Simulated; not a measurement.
# B2N2, a composed functional: a self-consistent calculation at fixed positions

Program: an electronic-structure code (development build), plane waves with its own PAW datasets. The cell matches entry 2016173 of the Crystallography Open Database, at 0.989 times its volume per atom.

## Input

Lengths are in Å, energies in eV and positions fractional. Keys for the starting density, mixing and convergence are left out.

```yaml
crystal:
  lattice:
    - [1.265342, 2.191632, 0.0]
    - [-1.265342, 2.191632, 0.0]
    - [0.0, 0.0, 6.573801]
  atoms:
    - { symbol: B, position: [0.0, 0.0, 0.5] }
    - { symbol: B, position: [0.3333, 0.3334, 0.0] }
    - { symbol: "N", position: [0.0, 0.0, 0.0] }
    - { symbol: "N", position: [0.3333, 0.3334, 0.5] }
kpoints:
  mp_grid: { grid: [5, 5, 2], shift: [0, 0, 0] }
magnetization:
  spin_polarized: false
scf:
  occupations: { method: methfessel_paxton, width: 0.0179 }
hamiltonian:
  pseudopotentials: { kind: paw }
  xc: { preset: r2scan0, exx: 0.197 }
basis:
  ecutwfc: 500
```

## Result

The hybrid ran on the mesh above. Its free energy and density were then corrected to a 8×8×3 mesh, by adding the change that an r2SCAN run showed between the two meshes.

- Free energy: -1087.8273 eV per cell, -271.9568 eV per atom (its zero depends on the PAW datasets)
- Valence electrons: 16
- k-points at the start of the run: 18
- Spin: not polarised

Electrons near each atom are the smooth valence density's integral over a sphere (radii in Å: B 1.15, N 1.02). The spheres may overlap, only waves up to 11 Å⁻¹ are summed, and the values aren't ionic charges.

| Atom | Electrons |
|---|---|
| B 1 | 4.34 |
| B 2 | 4.34 |
| N 3 | 5.52 |
| N 4 | 5.52 |

Long-wave Fourier components of the smooth valence density, as its integral over the cell times exp(-iG·r), in electrons:

| h k l | d, Å | Re | Im |
|---|---|---|---|
| 0 0 2 | 3.287 | 10.3 | 0.00 |
| 0 1 0 | 2.192 | 1.58 | -2.73 |
| 1 0 0 | 2.192 | 1.58 | -2.74 |
| 1 1 0 | 2.192 | 1.58 | 2.74 |
| 0 1 1 | 2.079 | 2.69 | 1.55 |
| 0 1 -1 | 2.079 | 2.69 | 1.55 |
| 1 0 1 | 2.079 | 2.69 | 1.55 |
| 1 0 -1 | 2.079 | 2.69 | 1.55 |
| 1 1 1 | 2.079 | 2.69 | -1.55 |
| 1 1 -1 | 2.079 | 2.69 | -1.55 |
| 0 1 2 | 1.823 | 1.10 | -1.91 |
| 0 1 -2 | 1.823 | 1.10 | -1.91 |
| 1 0 2 | 1.823 | 1.10 | -1.91 |
| 1 0 -2 | 1.823 | 1.10 | -1.91 |

This state isn't known to be the ground state.
